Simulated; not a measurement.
# RhLiO2, PBEsol with spin-orbit coupling: a self-consistent calculation at fixed positions

Program: an electronic-structure code (development build), plane waves with its own PAW datasets. The cell matches entry 1008161 of the Crystallography Open Database, at 0.991 times its volume per atom.

## Input

Lengths are in Å, energies in eV and positions fractional. Keys for the starting density, mixing and convergence are left out.

```yaml
crystal:
  lattice:
    - [3.010638, 0.0, 0.0]
    - [-1.505319, 2.607293, 0.0]
    - [-1.505319, 0.869098, 4.751894]
  atoms:
    - { symbol: Rh, position: [0.0, 0.0, 0.0], spin: 1, spin_axis: [-0.2975, 0.17176, 0.93914] }
    - { symbol: Li, position: [0.5, 0.5, 0.5] }
    - { symbol: O, position: [0.25, 0.75, 0.75] }
    - { symbol: O, position: [0.75, 0.25, 0.25] }
kpoints:
  mp_grid: { grid: [7, 7, 4], shift: [0.5, 0.5, 0.5] }
magnetization:
  noncollinear: true
  spin_orbit: true
scf:
  occupations: { method: cold, width: 0.0984 }
hamiltonian:
  pseudopotentials: { kind: paw_fr }
  xc: pbesol
basis:
  ecutwfc: 420
```

## Result

- Free energy: -7665.0342 eV per cell, -1916.2586 eV per atom (its zero depends on the PAW datasets)
- Energy extrapolated to zero smearing: -7665.0342 eV per cell
- Valence electrons: 32
- k-points at the start of the run: 98
- Spin: spinor wavefunctions, with every site's spin moment under 0.01 μB

Electrons near each atom are the smooth valence density's integral over a sphere (radii in Å: Rh 1.40, Li 1.40, O 0.95). The spheres may overlap, only waves up to 11 Å⁻¹ are summed, and the values aren't ionic charges.

| Atom | Electrons |
|---|---|
| Rh 1 | 16.49 |
| Li 2 | 3.38 |
| O 3 | 5.63 |
| O 4 | 5.63 |

Long-wave Fourier components of the smooth valence density, as its integral over the cell times exp(-iG·r), in electrons:

| h k l | d, Å | Re | Im |
|---|---|---|---|
| 0 0 1 | 4.752 | 11.4 | 0.00 |
| 0 1 0 | 2.565 | 7.49 | 0.00 |
| 1 -1 -1 | 2.565 | 7.49 | 0.00 |
| 1 0 0 | 2.565 | 7.49 | 0.00 |
| 0 1 1 | 2.449 | 2.87 | 0.00 |
| 1 0 -1 | 2.449 | 2.87 | 0.00 |
| 1 -1 0 | 2.449 | 2.87 | 0.00 |
| 0 0 2 | 2.376 | 2.84 | 0.00 |
| 0 1 -1 | 2.104 | 15.0 | 0.00 |
| 1 0 1 | 2.104 | 15.0 | 0.00 |
| 1 -1 -2 | 2.104 | 15.0 | 0.00 |
| 0 1 2 | 1.924 | 4.92 | 0.00 |
| 1 0 -2 | 1.924 | 4.92 | 0.00 |
| 1 -1 1 | 1.924 | 4.92 | 0.00 |

This state isn't known to be the ground state.
